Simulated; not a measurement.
# Ir6As6Ca3, PBE: a self-consistent calculation at fixed positions

Program: an electronic-structure code (development build), plane waves with its own PAW datasets. The cell is a known structure type with other elements put in, then strained and with its atoms displaced. It was generated, and needn't be a real material.

## Input

Lengths are in Å, energies in eV and positions fractional. Keys for the starting density, mixing and convergence are left out.

```yaml
crystal:
  lattice:
    - [6.707182, -0.124265, 0.114961]
    - [-3.461208, 6.096211, 0.034764]
    - [0.122283, 0.113298, 7.284749]
  atoms:
    - { symbol: Ir, position: [0.124486, 0.961295, 0.161985] }
    - { symbol: Ir, position: [0.996548, 0.13199, 0.842428] }
    - { symbol: Ir, position: [0.86506, 0.869428, 0.499456] }
    - { symbol: Ir, position: [0.517087, 0.000915, 0.678653] }
    - { symbol: Ir, position: [0.008794, 0.504222, 0.360707] }
    - { symbol: Ir, position: [0.502515, 0.50712, 0.007353] }
    - { symbol: As, position: [0.231736, 0.889813, 0.451906] }
    - { symbol: As, position: [0.102584, 0.337688, 0.14157] }
    - { symbol: As, position: [0.634318, 0.74861, 0.78175] }
    - { symbol: As, position: [0.854731, 0.211713, 0.526734] }
    - { symbol: As, position: [0.364284, 0.106093, 0.878432] }
    - { symbol: As, position: [0.782646, 0.696359, 0.194178] }
    - { symbol: Ca, position: [0.580953, 0.954316, 0.176678] }
    - { symbol: Ca, position: [0.018318, 0.611918, 0.815484] }
    - { symbol: Ca, position: [0.377209, 0.394245, 0.507087] }
kpoints:
  mp_grid: { grid: [3, 3, 3], shift: [0.0, 0.0, 0.5] }
magnetization:
  spin_polarized: false
scf:
  occupations: { method: fermi_dirac }
  lower_state_search: "off"
hamiltonian:
  pseudopotentials: { kind: paw }
  xc: pbe
basis:
  ecutwfc: 420
```

## Result

- Free energy: -106203.1700 eV per cell, -7080.2113 eV per atom (its zero depends on the PAW datasets)
- Energy extrapolated to zero smearing: -106203.1087 eV per cell
- Valence electrons: 222
- k-points at the start of the run: 14
- Spin: not polarised

Electrons near each atom are the smooth valence density's integral over a sphere (radii in Å: Ir 1.40, As 1.40, Ca 1.40). The spheres may overlap, only waves up to 11 Å⁻¹ are summed, and the values aren't ionic charges.

| Atom | Electrons |
|---|---|
| Ir 1 | 16.43 |
| Ir 2 | 15.91 |
| Ir 3 | 16.19 |
| Ir 4 | 16.64 |
| Ir 5 | 16.45 |
| Ir 6 | 16.42 |
| As 7 | 14.69 |
| As 8 | 14.50 |
| As 9 | 14.85 |
| As 10 | 15.11 |
| As 11 | 14.81 |
| As 12 | 15.16 |
| Ca 13 | 8.51 |
| Ca 14 | 8.41 |
| Ca 15 | 8.41 |

Long-wave Fourier components of the smooth valence density, as its integral over the cell times exp(-iG·r), in electrons:

| h k l | d, Å | Re | Im |
|---|---|---|---|
| 0 0 1 | 7.279 | -1.99 | -0.76 |
| 0 1 0 | 6.029 | 27.2 | 8.93 |
| 1 -1 0 | 5.952 | 19.4 | 4.58 |
| 1 0 0 | 5.767 | 20.6 | 1.54 |
| 0 1 1 | 4.717 | -2.21 | 13.9 |
| 1 -1 1 | 4.642 | 19.5 | -5.83 |
| 1 0 1 | 4.623 | -24.8 | -40.8 |
| 1 -1 -1 | 4.574 | 41.5 | 0.23 |
| 0 1 -1 | 4.572 | -21.0 | -27.8 |
| 1 0 -1 | 4.424 | -8.40 | 17.3 |
| 0 0 2 | 3.639 | 1.31 | 0.69 |
| 1 -2 0 | 3.505 | -33.0 | -29.8 |
| 1 1 0 | 3.392 | -25.8 | -16.0 |
| 2 -1 0 | 3.350 | -31.3 | 20.8 |

This state isn't known to be the ground state.
